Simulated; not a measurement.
# CuO4Eu5, PBE: a self-consistent calculation at fixed positions

Program: an electronic-structure code (development build), plane waves with its own PAW datasets. The system is an isolated atom, molecule or cluster in a periodic box.

## Input

Lengths are in Å, energies in eV and positions fractional. Keys for the starting density, mixing and convergence are left out.

```yaml
crystal:
  lattice:
    - [12.348638, 0.0, 0.0]
    - [0.0, 12.448704, 0.0]
    - [0.0, 0.0, 14.318722]
  atoms:
    - { symbol: Cu, position: [0.539890879, 0.447367999, 0.485642945] }
    - { symbol: O, position: [0.439339094, 0.449767145, 0.575939634] }
    - { symbol: Eu, position: [0.502267259, 0.503793247, 0.722464067] }
    - { symbol: Eu, position: [0.284027438, 0.557200036, 0.555291644] }
    - { symbol: O, position: [0.364911832, 0.718255661, 0.516462286] }
    - { symbol: Eu, position: [0.360936753, 0.281744339, 0.614590758] }
    - { symbol: O, position: [0.426262022, 0.338175419, 0.755051328] }
    - { symbol: O, position: [0.639105551, 0.451061773, 0.389754691] }
    - { symbol: Eu, position: [0.715972562, 0.615009589, 0.354493895] }
    - { symbol: Eu, position: [0.574538592, 0.389838419, 0.244948672] }
kpoints:
  mp_grid: { grid: [1, 1, 1], shift: [0.0, 0.0, 0.0] }
magnetization:
  spin_polarized: false
scf:
  occupations: { method: fermi_dirac }
  lower_state_search: "off"
hamiltonian:
  pseudopotentials: { kind: paw }
  xc: pbe
basis:
  ecutwfc: 420
```

## Result

- Free energy: -52690.3340 eV per cell, -5269.0334 eV per atom (its zero depends on the PAW datasets)
- Energy extrapolated to zero smearing: -52687.9576 eV per cell
- Valence electrons: 128
- k-points at the start of the run: 1
- Spin: not polarised

Electrons near each atom are the smooth valence density's integral over a sphere (radii in Å: Cu 1.40, O 0.95, Eu 1.40). The spheres may overlap, only waves up to 11 Å⁻¹ are summed, and the values aren't ionic charges.

| Atom | Electrons |
|---|---|
| Cu 1 | 19.03 |
| O 2 | 5.70 |
| Eu 3 | 14.79 |
| Eu 4 | 14.77 |
| O 5 | 5.38 |
| Eu 6 | 14.79 |
| O 7 | 5.51 |
| O 8 | 5.62 |
| Eu 9 | 14.74 |
| Eu 10 | 14.73 |

Long-wave Fourier components of the smooth valence density, as its integral over the cell times exp(-iG·r), in electrons:

| h k l | d, Å | Re | Im |
|---|---|---|---|
| 0 0 1 | 14.319 | -74.5 | 7.06 |
| 0 1 0 | 12.449 | -92.5 | -18.3 |
| 1 0 0 | 12.349 | -84.8 | -5.34 |
| 0 1 1 | 9.395 | 63.3 | 0.65 |
| 0 1 -1 | 9.395 | 43.5 | 4.14 |
| 1 0 1 | 9.351 | 84.1 | 1.74 |
| 1 0 -1 | 9.351 | 4.93 | 23.5 |
| 1 1 0 | 8.767 | 55.5 | 19.3 |
| 1 -1 0 | 8.767 | 70.2 | -28.6 |
| 1 1 1 | 7.477 | -57.8 | -10.6 |
| 1 1 -1 | 7.477 | -1.39 | -12.2 |
| 1 -1 1 | 7.477 | -59.0 | 16.8 |
| 1 -1 -1 | 7.477 | -12.4 | -6.70 |
| 0 0 2 | 7.159 | 2.97 | -12.4 |

This state isn't known to be the ground state.
